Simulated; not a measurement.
# Mn2As2, a composed functional with spin-orbit coupling: a self-consistent calculation at fixed positions

Program: an electronic-structure code (development build), plane waves with its own PAW datasets. The cell matches entry 9008898 of the Crystallography Open Database, at 1.009 times its volume per atom.

## Input

Lengths are in Å, energies in eV and positions fractional. Keys for the starting density, mixing and convergence are left out.

```yaml
crystal:
  lattice:
    - [1.860341, 3.222201, 0.0]
    - [-1.860341, 3.222201, 0.0]
    - [0.0, 0.0, 5.707387]
  atoms:
    - { symbol: Mn, position: [0.0, 0.0, 0.0], spin: 4.5, spin_axis: [0.0, 0.0, 1.0] }
    - { symbol: Mn, position: [0.0, 0.0, 0.5], spin: 4.5, spin_axis: [0.0, 0.0, 1.0] }
    - { symbol: As, position: [0.33333, 0.33334, 0.25] }
    - { symbol: As, position: [0.66666, 0.66667, 0.75] }
kpoints:
  mp_grid: { grid: [3, 3, 2], shift: [0, 0, 0] }
magnetization:
  noncollinear: true
  spin_orbit: true
scf:
  occupations: { method: fermi_dirac, width: 0.1179 }
hamiltonian:
  pseudopotentials: { kind: paw_fr }
  xc:
    exchange: pbe
    correlation: pbe
    exx: { coeff: 0.225, omega: 0.122 }
basis:
  ecutwfc: 420
```

## Result

The hybrid ran on the mesh above. Its free energy and density were then corrected to a 6×6×3 mesh, by adding the change that a PBE run showed between the two meshes.

- Free energy: -17510.1830 eV per cell, -4377.5457 eV per atom (its zero depends on the PAW datasets)
- Valence electrons: 60
- k-points at the start of the run: 6
- Spin: spinor wavefunctions
- Total spin moment of the cell: about (0.0, 0.0, 7.8) μB

Electrons near each atom are the smooth valence density's integral over a sphere (radii in Å: Mn 1.40, As 1.40). The spheres may overlap, only waves up to 11 Å⁻¹ are summed, and the values aren't ionic charges. The spin moments are the program's own, under a smooth weight round each atom that overlaps its neighbours', so an atom can show some of a neighbour's spin and they needn't add up to the total.

| Atom | Electrons | Spin moment (x, y, z), μB |
|---|---|---|
| Mn 1 | 14.31 | 0.00, 0.00, 3.69 |
| Mn 2 | 14.31 | 0.00, 0.00, 3.69 |
| As 3 | 14.25 | 0.00, 0.00, -0.15 |
| As 4 | 14.25 | 0.00, 0.00, -0.15 |

Long-wave Fourier components of the smooth valence density, as its integral over the cell times exp(-iG·r), in electrons:

| h k l | d, Å | Re | Im |
|---|---|---|---|
| 0 1 0 | 3.222 | 11.0 | 0.00 |
| 1 1 0 | 3.222 | 11.0 | 0.00 |
| 1 0 0 | 3.222 | 11.0 | 0.00 |
| 0 0 2 | 2.854 | 0.48 | 0.00 |
| 0 1 1 | 2.806 | -16.6 | 0.00 |
| 0 1 -1 | 2.806 | 16.6 | 0.00 |
| 1 1 1 | 2.806 | 16.6 | 0.00 |
| 1 1 -1 | 2.806 | -16.6 | 0.00 |
| 1 0 1 | 2.806 | -16.6 | 0.00 |
| 1 0 -1 | 2.806 | 16.6 | 0.00 |
| 0 1 2 | 2.136 | 23.6 | 0.00 |
| 0 1 -2 | 2.136 | 23.6 | 0.00 |
| 1 1 2 | 2.136 | 23.6 | 0.00 |
| 1 1 -2 | 2.136 | 23.6 | 0.00 |

This state isn't known to be the ground state.
